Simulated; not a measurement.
# SnHgK2Se4, r2SCAN: a self-consistent calculation at fixed positions

Program: an electronic-structure code (development build), plane waves with its own PAW datasets. The cell is strained, with displaced atoms. It was generated, and needn't be a real material.

## Input

Lengths are in Å, energies in eV and positions fractional. Keys for the starting density, mixing and convergence are left out.

```yaml
crystal:
  lattice:
    - [-4.134432, 3.986147, 3.405846]
    - [4.126179, -3.966129, 3.373025]
    - [3.975546, 3.807243, -3.382606]
  atoms:
    - { symbol: Sn, position: [0.506397, 0.512889, 0.010772] }
    - { symbol: Hg, position: [0.000642, 0.986538, 0.993537] }
    - { symbol: K, position: [0.493495, 0.005877, 0.507948] }
    - { symbol: K, position: [0.006518, 0.509738, 0.505335] }
    - { symbol: Se, position: [0.568681, 0.558555, 0.656347] }
    - { symbol: Se, position: [0.430405, 0.084773, 0.998091] }
    - { symbol: Se, position: [0.902927, 0.905813, 0.344262] }
    - { symbol: Se, position: [0.110338, 0.442925, 0.001828] }
kpoints:
  mp_grid: { grid: [4, 4, 3], shift: [0.0, 0.0, 0.5] }
magnetization:
  spin_polarized: false
scf:
  occupations: { method: fermi_dirac }
  lower_state_search: "off"
hamiltonian:
  pseudopotentials: { kind: paw }
  xc: r2scan
basis:
  ecutwfc: 500
```

## Result

- Free energy: -44870.4473 eV per cell, -5608.8059 eV per atom (its zero depends on the PAW datasets)
- Energy extrapolated to zero smearing: -44870.4473 eV per cell
- Valence electrons: 116
- k-points at the start of the run: 26
- Spin: not polarised

Electrons near each atom are the smooth valence density's integral over a sphere (radii in Å: Sn 1.40, Hg 1.40, K 1.40, Se 1.40). The spheres may overlap, only waves up to 11 Å⁻¹ are summed, and the values aren't ionic charges.

| Atom | Electrons |
|---|---|
| Sn 1 | 12.42 |
| Hg 2 | 18.66 |
| K 3 | 7.83 |
| K 4 | 7.83 |
| Se 5 | 15.13 |
| Se 6 | 15.08 |
| Se 7 | 15.16 |
| Se 8 | 15.13 |

Long-wave Fourier components of the smooth valence density, as its integral over the cell times exp(-iG·r), in electrons:

| h k l | d, Å | Re | Im |
|---|---|---|---|
| 1 -1 0 | 5.729 | 27.5 | -1.81 |
| 0 0 1 | 5.504 | 26.6 | 0.57 |
| 1 0 -1 | 5.203 | 2.59 | -2.60 |
| 0 1 0 | 5.192 | 3.14 | 3.31 |
| 1 0 0 | 5.128 | 2.48 | -1.20 |
| 0 1 -1 | 5.099 | 3.01 | 1.62 |
| 1 -1 -1 | 4.048 | 8.43 | 1.13 |
| 1 -1 1 | 3.894 | 10.6 | -0.02 |
| 1 1 -1 | 3.389 | -12.4 | 0.24 |
| 2 -1 -1 | 3.222 | 7.87 | 28.7 |
| 1 -2 0 | 3.209 | 4.27 | -35.8 |
| 2 -1 0 | 3.164 | 7.53 | 33.8 |
| 1 -2 1 | 3.147 | 3.90 | -36.0 |
| 0 1 1 | 3.135 | 6.19 | -28.8 |

This state isn't known to be the ground state.
